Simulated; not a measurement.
# Tl2Mg2O8, PBEsol: a self-consistent calculation at fixed positions

Program: an electronic-structure code (development build), plane waves with its own PAW datasets. The cell is a slab in vacuum. It was generated, and needn't be a real material.

## Input

Lengths are in Å, energies in eV and positions fractional. Keys for the starting density, mixing and convergence are left out.

```yaml
crystal:
  lattice:
    - [6.122442, 0.0, 0.0]
    - [-1.556014, -5.213306, 0.0]
    - [0.0, 0.0, 19.57581284]
  atoms:
    - { symbol: Tl, position: [0.738994, 0.817748, 0.57793512] }
    - { symbol: Tl, position: [0.592665, 0.27129, 0.46125434] }
    - { symbol: Mg, position: [0.028779, 0.006616, 0.40785022] }
    - { symbol: Mg, position: [0.173783, 0.550152, 0.52049093] }
    - { symbol: O, position: [0.716372, 0.972924, 0.4123348] }
    - { symbol: O, position: [0.393527, 0.566216, 0.45017209] }
    - { symbol: O, position: [0.336973, 0.035687, 0.4090263] }
    - { symbol: O, position: [0.954913, 0.554576, 0.59214979] }
    - { symbol: O, position: [0.013169, 0.222682, 0.48518047] }
    - { symbol: O, position: [0.350905, 0.395061, 0.56947275] }
    - { symbol: O, position: [0.338653, 0.899226, 0.54886729] }
    - { symbol: O, position: [0.979649, 0.711747, 0.46750198] }
kpoints:
  mp_grid: { grid: [3, 4, 1], shift: [0.5, 0.5, 0.0] }
magnetization:
  spin_polarized: false
scf:
  occupations: { method: fermi_dirac }
hamiltonian:
  pseudopotentials: { kind: paw }
  xc: pbesol
basis:
  ecutwfc: 420
efield:
  axis: 3
  dipole_correction: true
  amplitude: -0.282
```

## Result

- Free energy: -30880.4832 eV per cell, -2573.3736 eV per atom (its zero depends on the PAW datasets)
- Energy extrapolated to zero smearing: -30880.1662 eV per cell
- Valence electrons: 94
- k-points at the start of the run: 6
- Spin: not polarised

Electrons near each atom are the smooth valence density's integral over a sphere (radii in Å: Tl 1.40, Mg 1.40, O 0.95). The spheres may overlap, only waves up to 11 Å⁻¹ are summed, and the values aren't ionic charges.

| Atom | Electrons |
|---|---|
| Tl 1 | 11.02 |
| Tl 2 | 11.26 |
| Mg 3 | 10.22 |
| Mg 4 | 10.92 |
| O 5 | 5.40 |
| O 6 | 5.33 |
| O 7 | 5.53 |
| O 8 | 5.37 |
| O 9 | 5.44 |
| O 10 | 5.33 |
| O 11 | 5.27 |
| O 12 | 5.44 |

Long-wave Fourier components of the smooth valence density, as its integral over the cell times exp(-iG·r), in electrons:

| h k l | d, Å | Re | Im |
|---|---|---|---|
| 0 0 1 | 19.576 | -85.4 | -3.47 |
| 0 0 2 | 9.788 | 62.3 | 6.00 |
| 0 0 3 | 6.525 | -32.4 | -6.97 |
| 1 0 0 | 5.867 | 4.75 | -3.41 |
| 1 0 1 | 5.620 | -5.58 | 4.35 |
| 1 0 -1 | 5.620 | -2.56 | 3.71 |
| 0 1 0 | 5.213 | 3.40 | 5.10 |
| 0 1 1 | 5.038 | -7.87 | -14.8 |
| 0 1 -1 | 5.038 | 5.24 | 6.69 |
| 1 0 2 | 5.032 | 4.14 | -6.03 |
| 1 0 -2 | 5.032 | 0.67 | -5.11 |
| 0 0 4 | 4.894 | 4.35 | 6.32 |
| 1 -1 0 | 4.606 | 3.47 | 1.74 |
| 0 1 2 | 4.601 | 7.24 | 18.7 |

This state isn't known to be the ground state.
